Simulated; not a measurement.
# O4TbBi2I, PBE: a self-consistent calculation at fixed positions

Program: an electronic-structure code (development build), plane waves with its own PAW datasets. The cell is strained, with displaced atoms. It was generated, and needn't be a real material.

## Input

Lengths are in Å, energies in eV and positions fractional. Keys for the starting density, mixing and convergence are left out.

```yaml
crystal:
  lattice:
    - [3.952743, 0.008496, 0.000324]
    - [0.008496, 3.999198, -0.001465]
    - [0.000792, -0.003583, 9.775419]
  atoms:
    - { symbol: O, position: [0.49901, 0.988661, 0.869451] }
    - { symbol: O, position: [0.933236, 0.437679, 0.871589] }
    - { symbol: O, position: [0.610386, 0.962048, 0.134343] }
    - { symbol: O, position: [0.953893, 0.554458, 0.142235] }
    - { symbol: Tb, position: [0.016767, 0.002813, 0.018815] }
    - { symbol: Bi, position: [0.532834, 0.469998, 0.73496] }
    - { symbol: Bi, position: [0.392719, 0.495666, 0.227204] }
    - { symbol: I, position: [0.992681, 0.039768, 0.548447] }
kpoints:
  mp_grid: { grid: [5, 5, 2], shift: [0.0, 0.5, 0.0] }
magnetization:
  spin_polarized: false
scf:
  occupations: { method: fermi_dirac }
  lower_state_search: "off"
hamiltonian:
  pseudopotentials: { kind: paw }
  xc: pbe
basis:
  ecutwfc: 420
```

## Result

- Free energy: -44514.8368 eV per cell, -5564.3546 eV per atom (its zero depends on the PAW datasets)
- Energy extrapolated to zero smearing: -44514.4964 eV per cell
- Valence electrons: 90
- k-points at the start of the run: 26
- Spin: not polarised

Electrons near each atom are the smooth valence density's integral over a sphere (radii in Å: O 0.95, Tb 1.40, Bi 1.40, I 1.40). The spheres may overlap, only waves up to 11 Å⁻¹ are summed, and the values aren't ionic charges.

| Atom | Electrons |
|---|---|
| O 1 | 5.57 |
| O 2 | 5.65 |
| O 3 | 5.71 |
| O 4 | 5.80 |
| Tb 5 | 17.19 |
| Bi 6 | 12.71 |
| Bi 7 | 12.96 |
| I 8 | 15.14 |

Long-wave Fourier components of the smooth valence density, as its integral over the cell times exp(-iG·r), in electrons:

| h k l | d, Å | Re | Im |
|---|---|---|---|
| 0 0 1 | 9.775 | 18.7 | 2.47 |
| 0 0 2 | 4.888 | 1.82 | -16.4 |
| 0 1 0 | 3.999 | 6.78 | -4.16 |
| 1 0 0 | 3.953 | 9.21 | 1.80 |
| 0 1 -1 | 3.702 | -3.23 | 1.13 |
| 0 1 1 | 3.700 | 8.05 | 5.77 |
| 1 0 1 | 3.665 | -3.88 | 0.38 |
| 1 0 -1 | 3.664 | 7.88 | 2.61 |
| 0 0 3 | 3.259 | -11.5 | 5.26 |
| 0 1 -2 | 3.096 | 33.6 | 3.64 |
| 0 1 2 | 3.094 | 37.8 | -5.69 |
| 1 0 2 | 3.074 | 34.5 | -4.91 |
| 1 0 -2 | 3.073 | 32.1 | 8.28 |
| 1 1 0 | 2.817 | 17.7 | -0.03 |

This state isn't known to be the ground state.
